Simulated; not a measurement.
# Cd2Ga2Cl2H2, PBE with spin-orbit coupling: a self-consistent calculation at fixed positions

Program: an electronic-structure code (development build), plane waves with its own PAW datasets. The cell is a known structure type with other elements put in, then strained and with its atoms displaced. It was generated, and needn't be a real material.

## Input

Lengths are in Å, energies in eV and positions fractional. Keys for the starting density, mixing and convergence are left out.

```yaml
crystal:
  lattice:
    - [3.920591, 0.027839, -0.01887]
    - [-1.936186, 3.379618, -0.024277]
    - [-0.052678, -0.108669, 10.985374]
  atoms:
    - { symbol: Cd, position: [0.323325, 0.651913, 0.007746] }
    - { symbol: Cd, position: [0.677552, 0.335402, 0.515237] }
    - { symbol: Ga, position: [0.023011, 0.013454, 0.087059] }
    - { symbol: Ga, position: [0.004469, 0.007148, 0.587212] }
    - { symbol: Cl, position: [0.33129, 0.658247, 0.353032] }
    - { symbol: Cl, position: [0.687879, 0.358845, 0.838844] }
    - { symbol: H, position: [0.030092, 0.003939, 0.183052] }
    - { symbol: H, position: [0.00842, 0.999907, 0.677928] }
kpoints:
  mp_grid: { grid: [5, 5, 2], shift: [0.5, 0.5, 0.0] }
magnetization:
  noncollinear: true
  spin_orbit: true
scf:
  occupations: { method: fermi_dirac, width: 0.0654 }
hamiltonian:
  pseudopotentials: { kind: paw_fr }
  xc: pbe
basis:
  ecutwfc: 420
```

## Result

- Free energy: -26259.0290 eV per cell, -3282.3786 eV per atom (its zero depends on the PAW datasets)
- Energy extrapolated to zero smearing: -26259.0077 eV per cell
- Valence electrons: 82
- k-points at the start of the run: 26
- Spin: spinor wavefunctions, with every site's spin moment under 0.01 μB

Electrons near each atom are the smooth valence density's integral over a sphere (radii in Å: Cd 1.40, Ga 1.40, Cl 1.28, H 0.66). The spheres may overlap, only waves up to 11 Å⁻¹ are summed, and the values aren't ionic charges.

| Atom | Electrons |
|---|---|
| Cd 1 | 18.93 |
| Cd 2 | 18.96 |
| Ga 3 | 12.86 |
| Ga 4 | 12.94 |
| Cl 5 | 6.14 |
| Cl 6 | 6.14 |
| H 7 | 1.21 |
| H 8 | 1.39 |

Long-wave Fourier components of the smooth valence density, as its integral over the cell times exp(-iG·r), in electrons:

| h k l | d, Å | Re | Im |
|---|---|---|---|
| 0 0 1 | 10.983 | -0.44 | 1.24 |
| 0 0 2 | 5.492 | 39.5 | -15.9 |
| 0 0 3 | 3.661 | 0.23 | 0.99 |
| 1 0 0 | 3.415 | 4.50 | -1.61 |
| 0 1 0 | 3.393 | 0.35 | -1.65 |
| 1 -1 0 | 3.374 | 2.31 | 0.06 |
| 1 0 -1 | 3.278 | 8.61 | -22.4 |
| 0 1 -1 | 3.260 | -7.80 | 20.4 |
| 1 0 1 | 3.245 | -8.18 | -22.2 |
| 1 -1 1 | 3.227 | 8.05 | 19.0 |
| 0 1 1 | 3.224 | 5.70 | 18.9 |
| 1 -1 -1 | 3.224 | -5.88 | 20.0 |
| 1 0 -2 | 2.924 | -2.95 | 16.6 |
| 0 1 -2 | 2.912 | -3.05 | 17.9 |

This state isn't known to be the ground state.
